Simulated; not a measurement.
# Se2Na2Cu2, PBE: a self-consistent calculation at fixed positions

Program: an electronic-structure code (development build), plane waves with its own PAW datasets. The cell is a crystal's, with a point defect. It was generated, and needn't be a real material. It carries a charge of -1 e.

## Input

Lengths are in Å, energies in eV and positions fractional. Keys for the starting density, mixing and convergence are left out.

```yaml
crystal:
  lattice:
    - [4.057248, 0.077965, -0.069172]
    - [0.077965, 4.212682, 0.035419]
    - [-0.115062, 0.058916, 6.651958]
  atoms:
    - { symbol: Se, position: [0.24673, 0.259537, 0.698758] }
    - { symbol: Na, position: [0.736938, 0.735993, 0.268243] }
    - { symbol: Na, position: [0.243156, 0.334228, 0.150846] }
    - { symbol: Se, position: [0.796491, 0.773668, 0.78273] }
    - { symbol: Cu, position: [0.795583, 0.237974, 0.452389], spin: 1.0 }
    - { symbol: Cu, position: [0.288612, 0.851292, 0.554661], spin: 1.0 }
kpoints:
  mp_grid: { grid: [5, 4, 3], shift: [0.0, 0.0, 0.5] }
magnetization:
  spin_polarized: true
scf:
  occupations: { method: fermi_dirac }
hamiltonian:
  pseudopotentials: { kind: paw }
  xc: pbe
total_charge: -1
basis:
  ecutwfc: 420
```

## Result

- Free energy: -27149.4885 eV per cell, -4524.9147 eV per atom (its zero depends on the PAW datasets)
- Energy extrapolated to zero smearing: -27149.4360 eV per cell
- Valence electrons: 89
- k-points at the start of the run: 31
- Spin: collinear, with every site's spin moment under 0.01 μB

Electrons near each atom are the smooth valence density's integral over a sphere (radii in Å: Se 1.40, Na 1.40, Cu 1.40). The spheres may overlap, only waves up to 11 Å⁻¹ are summed, and the values aren't ionic charges.

| Atom | Electrons |
|---|---|
| Se 1 | 15.54 |
| Na 2 | 8.64 |
| Na 3 | 8.37 |
| Se 4 | 15.07 |
| Cu 5 | 18.61 |
| Cu 6 | 19.18 |

Long-wave Fourier components of the smooth valence density, as the integral over the cell of the density times exp(-iG·r), in electrons:

| h k l | d, Å | Re | Im |
|---|---|---|---|
| 0 0 1 | 6.648 | -31.7 | 14.0 |
| 0 1 0 | 4.210 | 7.74 | -2.37 |
| 1 0 0 | 4.053 | 4.34 | -0.59 |
| 0 1 1 | 3.586 | -18.4 | 12.3 |
| 0 1 -1 | 3.528 | -4.14 | -2.38 |
| 1 0 -1 | 3.516 | -10.7 | -0.15 |
| 1 0 1 | 3.408 | 11.0 | 2.49 |
| 0 0 2 | 3.324 | -4.57 | -8.03 |
| 1 1 0 | 2.977 | -9.51 | -7.22 |
| 1 -1 0 | 2.866 | 6.50 | 2.37 |
| 1 1 -1 | 2.730 | -22.0 | 24.5 |
| 1 1 1 | 2.704 | -23.0 | 6.53 |
| 1 -1 -1 | 2.668 | 18.9 | -6.48 |
| 0 1 2 | 2.632 | 6.07 | -8.85 |

This state isn't known to be the ground state.
